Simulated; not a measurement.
# Zn4Pr4Mn2, a composed functional: a self-consistent calculation at fixed positions

Program: an electronic-structure code (development build), plane waves with its own PAW datasets. The cell is a known structure type with other elements put in, at an estimated volume. It was generated, and needn't be a real material.

## Input

Lengths are in Å, energies in eV and positions fractional. Keys for the starting density, mixing and convergence are left out.

```yaml
crystal:
  lattice:
    - [0.0, 0.0, 6.062913]
    - [6.596605, 0.0, 0.0]
    - [3.298302, 6.221256, -3.031457]
  atoms:
    - { symbol: Zn, position: [0.8911, 0.31, 0.7822] }
    - { symbol: Zn, position: [0.1089, 0.69, 0.2178] }
    - { symbol: Zn, position: [0.6089, 0.0922, 0.2178] }
    - { symbol: Zn, position: [0.3911, 0.9078, 0.7822] }
    - { symbol: Pr, position: [0.1445, 0.1835, 0.289] }
    - { symbol: Pr, position: [0.8555, 0.8165, 0.711] }
    - { symbol: Pr, position: [0.3555, 0.4725, 0.711] }
    - { symbol: Pr, position: [0.6445, 0.5275, 0.289] }
    - { symbol: Mn, position: [0.25, 0.0, 0.0] }
    - { symbol: Mn, position: [0.75, 0.0, 0.0] }
kpoints:
  mp_grid: { grid: [4, 3, 3], shift: [0.0, 0.0, 0.5] }
magnetization:
  spin_polarized: false
scf:
  occupations: { method: fermi_dirac }
  lower_state_search: "off"
hamiltonian:
  pseudopotentials: { kind: paw }
  xc:
    exchange: { pbe: { weight: 1.0, kappa: 0.975, mu: 0.2013 } }
    correlation: pbe
basis:
  ecutwfc: 420
```

## Result

- Free energy: -48707.4756 eV per cell, -4870.7476 eV per atom (its zero depends on the PAW datasets)
- Energy extrapolated to zero smearing: -48706.4459 eV per cell
- Valence electrons: 130
- k-points at the start of the run: 14
- Spin: not polarised

Electrons near each atom are the smooth valence density's integral over a sphere (radii in Å: Zn 1.40, Pr 1.40, Mn 1.40). The spheres may overlap, only waves up to 11 Å⁻¹ are summed, and the values aren't ionic charges.

| Atom | Electrons |
|---|---|
| Zn 1 | 11.43 |
| Zn 2 | 11.43 |
| Zn 3 | 11.43 |
| Zn 4 | 11.43 |
| Pr 5 | 10.40 |
| Pr 6 | 10.40 |
| Pr 7 | 10.40 |
| Pr 8 | 10.40 |
| Mn 9 | 14.49 |
| Mn 10 | 14.49 |

Long-wave Fourier components of the smooth valence density, as its integral over the cell times exp(-iG·r), in electrons:

| h k l | d, Å | Re | Im |
|---|---|---|---|
| 0 0 1 | 6.221 | 26.1 | 0.00 |
| 0 1 0 | 5.828 | 25.5 | 0.00 |
| 0 1 1 | 5.828 | 25.5 | 0.00 |
| 1 1 1 | 3.627 | 10.7 | 0.00 |
| 1 1 -1 | 3.627 | -10.7 | 0.00 |
| 1 -1 -2 | 3.627 | 10.7 | 0.00 |
| 1 -1 0 | 3.627 | -10.7 | 0.00 |
| 0 1 2 | 3.511 | 29.3 | 0.00 |
| 0 1 -1 | 3.511 | 29.3 | 0.00 |
| 0 2 1 | 3.298 | -21.3 | 0.00 |
| 0 0 2 | 3.111 | -31.1 | 0.00 |
| 2 0 -1 | 3.031 | 35.5 | 0.00 |
| 0 2 0 | 2.914 | 17.8 | 0.00 |
| 0 2 2 | 2.914 | 17.8 | 0.00 |

This state isn't known to be the ground state.
